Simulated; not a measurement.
# Y2Ti2Ge2, a composed functional: a self-consistent calculation at fixed positions

Program: an electronic-structure code (development build), plane waves with its own PAW datasets. The cell is a crystal's, with a point defect. It was generated, and needn't be a real material.

## Input

Lengths are in Å, energies in eV and positions fractional. Keys for the starting density, mixing and convergence are left out.

```yaml
crystal:
  lattice:
    - [3.875539, 0.011901, -0.005298]
    - [0.011901, 3.949526, -0.013205]
    - [-0.009985, -0.024883, 7.533469]
  atoms:
    - { symbol: "Y", position: [0.242884, 0.236517, 0.673515] }
    - { symbol: "Y", position: [0.757475, 0.783737, 0.342534] }
    - { symbol: Ti, position: [0.280524, 0.245368, 0.261241] }
    - { symbol: Ge, position: [0.763865, 0.759563, 0.720168] }
    - { symbol: Ti, position: [0.730517, 0.284636, 0.996266] }
    - { symbol: Ge, position: [0.299451, 0.757823, 0.01135] }
kpoints:
  mp_grid: { grid: [5, 5, 3], shift: [0.5, 0.0, 0.5] }
magnetization:
  spin_polarized: false
scf:
  occupations: { method: fermi_dirac }
  lower_state_search: "off"
hamiltonian:
  pseudopotentials: { kind: paw }
  xc:
    exchange: { pbe: { weight: 1.0, kappa: 0.473, mu: 0.1856 } }
    correlation: pbe
basis:
  ecutwfc: 420
```

## Result

- Free energy: -21162.1540 eV per cell, -3527.0257 eV per atom (its zero depends on the PAW datasets)
- Energy extrapolated to zero smearing: -21162.0567 eV per cell
- Valence electrons: 74
- k-points at the start of the run: 38
- Spin: not polarised

Electrons near each atom are the smooth valence density's integral over a sphere (radii in Å: Y 1.40, Ti 1.40, Ge 1.40). The spheres may overlap, only waves up to 11 Å⁻¹ are summed, and the values aren't ionic charges.

| Atom | Electrons |
|---|---|
| Y 1 | 9.11 |
| Y 2 | 9.17 |
| Ti 3 | 11.10 |
| Ge 4 | 13.20 |
| Ti 5 | 10.98 |
| Ge 6 | 13.14 |

Long-wave Fourier components of the smooth valence density, as the integral over the cell of the density times exp(-iG·r), in electrons:

| h k l | d, Å | Re | Im |
|---|---|---|---|
| 0 0 1 | 7.533 | 11.0 | 1.71 |
| 0 1 0 | 3.949 | 1.61 | 4.62 |
| 1 0 0 | 3.876 | -4.53 | 0.67 |
| 0 0 2 | 3.767 | -5.86 | -3.41 |
| 0 1 -1 | 3.507 | 4.63 | 0.88 |
| 0 1 1 | 3.488 | -9.38 | 0.24 |
| 1 0 -1 | 3.450 | 3.95 | -6.46 |
| 1 0 1 | 3.442 | -13.1 | -1.14 |
| 1 1 0 | 2.775 | -9.70 | -0.82 |
| 1 -1 0 | 2.758 | 9.87 | -1.08 |
| 0 1 -2 | 2.735 | -0.18 | 1.33 |
| 0 1 2 | 2.717 | -4.42 | 1.85 |
| 1 0 -2 | 2.705 | 2.02 | -3.18 |
| 1 0 2 | 2.697 | -8.62 | -3.23 |

This state isn't known to be the ground state.
